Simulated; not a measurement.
# Br4I2Cs2Pd, r2SCAN: a self-consistent calculation at fixed positions

Program: an electronic-structure code (development build), plane waves with its own PAW datasets. The cell is a crystal's, with a point defect. It was generated, and needn't be a real material. It carries a charge of +2 e.

## Input

Lengths are in Å, energies in eV and positions fractional. Keys for the starting density, mixing and convergence are left out.

```yaml
crystal:
  lattice:
    - [-4.059752, 4.092379, 4.520679]
    - [4.108946, -4.029402, 4.508191]
    - [4.093471, 4.06312, -4.463617]
  atoms:
    - { symbol: Br, position: [0.396042, 0.363906, 0.015478] }
    - { symbol: I, position: [0.717963, 0.687643, 0.026045] }
    - { symbol: I, position: [0.209858, 0.228981, 0.391335] }
    - { symbol: Br, position: [0.219545, 0.806148, 0.983348] }
    - { symbol: Br, position: [0.802144, 0.810646, 0.629593] }
    - { symbol: Br, position: [0.807287, 0.211574, 0.029198] }
    - { symbol: Cs, position: [0.733693, 0.248353, 0.491872] }
    - { symbol: Cs, position: [0.25989, 0.74217, 0.498894] }
    - { symbol: Pd, position: [0.974413, 0.9416, 0.002564] }
kpoints:
  mp_grid: { grid: [3, 3, 3], shift: [0.0, 0.5, 0.0] }
magnetization:
  spin_polarized: false
scf:
  occupations: { method: gaussian, width: 0.0538 }
  lower_state_search: "off"
hamiltonian:
  pseudopotentials: { kind: paw }
  xc: r2scan
total_charge: 2
basis:
  ecutwfc: 500
```

## Result

- Free energy: -44601.6461 eV per cell, -4955.7385 eV per atom (its zero depends on the PAW datasets)
- Energy extrapolated to zero smearing: -44601.6372 eV per cell
- Valence electrons: 96
- k-points at the start of the run: 14
- Spin: not polarised

Electrons near each atom are the smooth valence density's integral over a sphere (radii in Å: Br 1.40, I 1.40, Cs 1.40, Pd 1.40). The spheres may overlap, only waves up to 11 Å⁻¹ are summed, and the values aren't ionic charges.

| Atom | Electrons |
|---|---|
| Br 1 | 5.82 |
| I 2 | 14.99 |
| I 3 | 15.08 |
| Br 4 | 6.13 |
| Br 5 | 6.20 |
| Br 6 | 5.94 |
| Cs 7 | 6.65 |
| Cs 8 | 6.65 |
| Pd 9 | 17.87 |

Long-wave Fourier components of the smooth valence density, as the integral over the cell of the density times exp(-iG·r), in electrons:

| h k l | d, Å | Re | Im |
|---|---|---|---|
| 0 1 0 | 6.104 | 12.6 | 5.50 |
| 1 0 0 | 6.094 | 15.7 | 4.31 |
| 1 0 -1 | 6.038 | 17.2 | 20.7 |
| 0 1 -1 | 6.010 | 19.0 | 21.0 |
| 0 0 1 | 5.806 | 18.5 | -9.03 |
| 1 -1 0 | 5.760 | 32.5 | -4.62 |
| 1 1 -1 | 4.514 | 18.3 | -1.18 |
| 1 -1 -1 | 4.101 | 18.7 | -0.56 |
| 1 -1 1 | 4.077 | 20.4 | -14.0 |
| 1 1 0 | 3.594 | 3.80 | 1.34 |
| 2 0 -1 | 3.557 | 19.1 | 1.36 |
| 0 2 -1 | 3.549 | 18.6 | -0.67 |
| 1 1 -2 | 3.534 | 9.74 | 7.52 |
| 0 1 1 | 3.424 | -3.57 | 19.0 |

This state isn't known to be the ground state.
